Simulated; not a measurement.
# ScAu, a composed functional: a self-consistent calculation at fixed positions

Program: an electronic-structure code (development build), plane waves with its own PAW datasets. The cell matches entry 1510291 of the Crystallography Open Database, at 1.031 times its volume per atom.

## Input

Lengths are in Å, energies in eV and positions fractional. Keys for the starting density, mixing and convergence are left out.

```yaml
crystal:
  lattice:
    - [3.40453736, 0.0, 0.0]
    - [0.0, 3.40453736, 0.0]
    - [0.0, 0.0, 3.40453736]
  atoms:
    - { symbol: Sc, position: [0.5, 0.5, 0.5] }
    - { symbol: Au, position: [0.0, 0.0, 0.0] }
kpoints:
  mp_grid: { grid: [5, 5, 5], shift: [0.0, 0.0, 0.0] }
magnetization:
  spin_polarized: false
scf:
  occupations: { method: fermi_dirac }
  lower_state_search: "off"
hamiltonian:
  pseudopotentials: { kind: paw }
  xc: { exchange: { rpw86: 0.33, slater: 0.67 }, correlation: lyp }
basis:
  ecutwfc: 420
```

## Result

- Free energy: -15007.2281 eV per cell, -7503.6140 eV per atom (its zero depends on the PAW datasets)
- Energy extrapolated to zero smearing: -15007.2061 eV per cell
- Valence electrons: 30
- k-points at the start of the run: 10
- Spin: not polarised

Electrons near each atom are the smooth valence density's integral over a sphere (radii in Å: Sc 1.40, Au 1.40). The spheres may overlap, only waves up to 11 Å⁻¹ are summed, and the values aren't ionic charges.

| Atom | Electrons |
|---|---|
| Sc 1 | 9.50 |
| Au 2 | 17.92 |

Long-wave Fourier components of the smooth valence density, as its integral over the cell times exp(-iG·r), in electrons:

| h k l | d, Å | Re | Im |
|---|---|---|---|
| 0 0 1 | 3.405 | 6.02 | 0.00 |
| 0 1 0 | 3.405 | 6.02 | 0.00 |
| 1 0 0 | 3.405 | 6.02 | 0.00 |
| 0 1 1 | 2.407 | 14.3 | 0.00 |
| 0 1 -1 | 2.407 | 14.3 | 0.00 |
| 1 0 1 | 2.407 | 14.3 | 0.00 |
| 1 0 -1 | 2.407 | 14.3 | 0.00 |
| 1 1 0 | 2.407 | 14.3 | 0.00 |
| 1 -1 0 | 2.407 | 14.3 | 0.00 |
| 1 1 1 | 1.966 | 2.72 | 0.00 |
| 1 1 -1 | 1.966 | 2.72 | 0.00 |
| 1 -1 1 | 1.966 | 2.72 | 0.00 |
| 1 -1 -1 | 1.966 | 2.72 | 0.00 |
| 0 0 2 | 1.702 | 8.20 | 0.00 |

This state isn't known to be the ground state.
